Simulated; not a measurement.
# Pt2Os2, r2SCAN with spin-orbit coupling: a self-consistent calculation at fixed positions

Program: an electronic-structure code (development build), plane waves with its own PAW datasets. The cell is a known structure type with other elements put in, at an estimated volume. It was generated, and needn't be a real material.

## Input

Lengths are in Å, energies in eV and positions fractional. Keys for the starting density, mixing and convergence are left out.

```yaml
crystal:
  lattice:
    - [1.865988, 3.231983, 0.0]
    - [-1.865988, 3.231983, 0.0]
    - [0.0, 0.0, 4.768347]
  atoms:
    - { symbol: Pt, position: [0.0, 0.0, 0.0] }
    - { symbol: Pt, position: [0.0, 0.0, 0.5] }
    - { symbol: Os, position: [0.33333, 0.33334, 0.25] }
    - { symbol: Os, position: [0.66666, 0.66667, 0.75] }
kpoints:
  mp_grid: { grid: [6, 6, 4], shift: [0.0, 0.0, 0.0] }
magnetization:
  noncollinear: true
  spin_orbit: true
scf:
  occupations: { method: fermi_dirac, width: 0.0368 }
hamiltonian:
  pseudopotentials: { kind: paw_fr }
  xc: r2scan
basis:
  ecutwfc: 500
```

## Result

- Free energy: -47762.8857 eV per cell, -11940.7214 eV per atom (its zero depends on the PAW datasets)
- Energy extrapolated to zero smearing: -47762.8763 eV per cell
- Valence electrons: 68
- k-points at the start of the run: 21
- Spin: spinor wavefunctions, with every site's spin moment under 0.01 μB

Electrons near each atom are the smooth valence density's integral over a sphere (radii in Å: Pt 1.40, Os 1.40). The spheres may overlap, only waves up to 11 Å⁻¹ are summed, and the values aren't ionic charges.

| Atom | Electrons |
|---|---|
| Pt 1 | 18.16 |
| Pt 2 | 18.16 |
| Os 3 | 15.40 |
| Os 4 | 15.40 |

Long-wave Fourier components of the smooth valence density, as its integral over the cell times exp(-iG·r), in electrons:

| h k l | d, Å | Re | Im |
|---|---|---|---|
| 1 1 0 | 3.232 | 13.3 | 0.00 |
| 0 1 0 | 3.232 | 13.3 | 0.00 |
| 1 0 0 | 3.232 | 13.3 | 0.00 |
| 1 1 1 | 2.675 | 13.9 | 0.00 |
| 1 1 -1 | 2.675 | -13.9 | 0.00 |
| 0 1 1 | 2.675 | -13.9 | 0.00 |
| 0 1 -1 | 2.675 | 13.9 | 0.00 |
| 1 0 1 | 2.675 | -13.9 | 0.00 |
| 1 0 -1 | 2.675 | 13.9 | 0.00 |
| 0 0 2 | 2.384 | 3.18 | 0.00 |
| 1 1 2 | 1.919 | 16.4 | 0.00 |
| 1 1 -2 | 1.919 | 16.4 | 0.00 |
| 0 1 2 | 1.919 | 16.4 | 0.00 |
| 0 1 -2 | 1.919 | 16.4 | 0.00 |

This state isn't known to be the ground state.
